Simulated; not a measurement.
# ScS, PBE: a self-consistent calculation at fixed positions

Program: an electronic-structure code (development build), plane waves with its own PAW datasets. The cell is a known structure type with other elements put in, then strained and with its atoms displaced. It was generated, and needn't be a real material.

## Input

Lengths are in Å, energies in eV and positions fractional. Keys for the starting density, mixing and convergence are left out.

```yaml
crystal:
  lattice:
    - [0.017218, 2.670734, 2.746294]
    - [2.739626, -0.012476, 2.775988]
    - [2.786121, 2.746923, -0.058971]
  atoms:
    - { symbol: Sc, position: [0.979917, 0.032837, 0.007063] }
    - { symbol: S, position: [0.201799, 0.226951, 0.276977] }
kpoints:
  mp_grid: { grid: [6, 6, 6], shift: [0.5, 0.5, 0.5] }
magnetization:
  spin_polarized: false
scf:
  occupations: { method: fermi_dirac }
  lower_state_search: "off"
hamiltonian:
  pseudopotentials: { kind: paw }
  xc: pbe
basis:
  ecutwfc: 420
```

## Result

- Free energy: -3040.4040 eV per cell, -1520.2020 eV per atom (its zero depends on the PAW datasets)
- Energy extrapolated to zero smearing: -3040.3857 eV per cell
- Valence electrons: 17
- k-points at the start of the run: 108
- Spin: not polarised

Electrons near each atom are the smooth valence density's integral over a sphere (radii in Å: Sc 1.40, S 1.32). The spheres may overlap, only waves up to 11 Å⁻¹ are summed, and the values aren't ionic charges.

| Atom | Electrons |
|---|---|
| Sc 1 | 9.96 |
| S 2 | 5.69 |

Long-wave Fourier components of the smooth valence density, as its integral over the cell times exp(-iG·r), in electrons:

| h k l | d, Å | Re | Im |
|---|---|---|---|
| 0 0 1 | 3.249 | 6.25 | -3.29 |
| 0 1 0 | 3.176 | 6.97 | -4.27 |
| 1 1 1 | 3.158 | 5.72 | 1.96 |
| 1 0 0 | 3.130 | 7.39 | -1.90 |
| 1 1 0 | 2.789 | 3.81 | -1.52 |
| 0 1 1 | 2.754 | 3.39 | -1.42 |
| 1 0 1 | 2.713 | 3.58 | 0.17 |
| 0 1 -1 | 1.977 | 4.81 | -0.42 |
| 1 0 -1 | 1.970 | 4.69 | 1.03 |
| 1 1 2 | 1.955 | 4.59 | -0.55 |
| 1 2 1 | 1.950 | 4.41 | -0.97 |
| 2 1 1 | 1.915 | 4.37 | 0.37 |
| 1 -1 0 | 1.911 | 4.38 | 1.38 |
| 1 1 -1 | 1.699 | 3.32 | -0.30 |

This state isn't known to be the ground state.
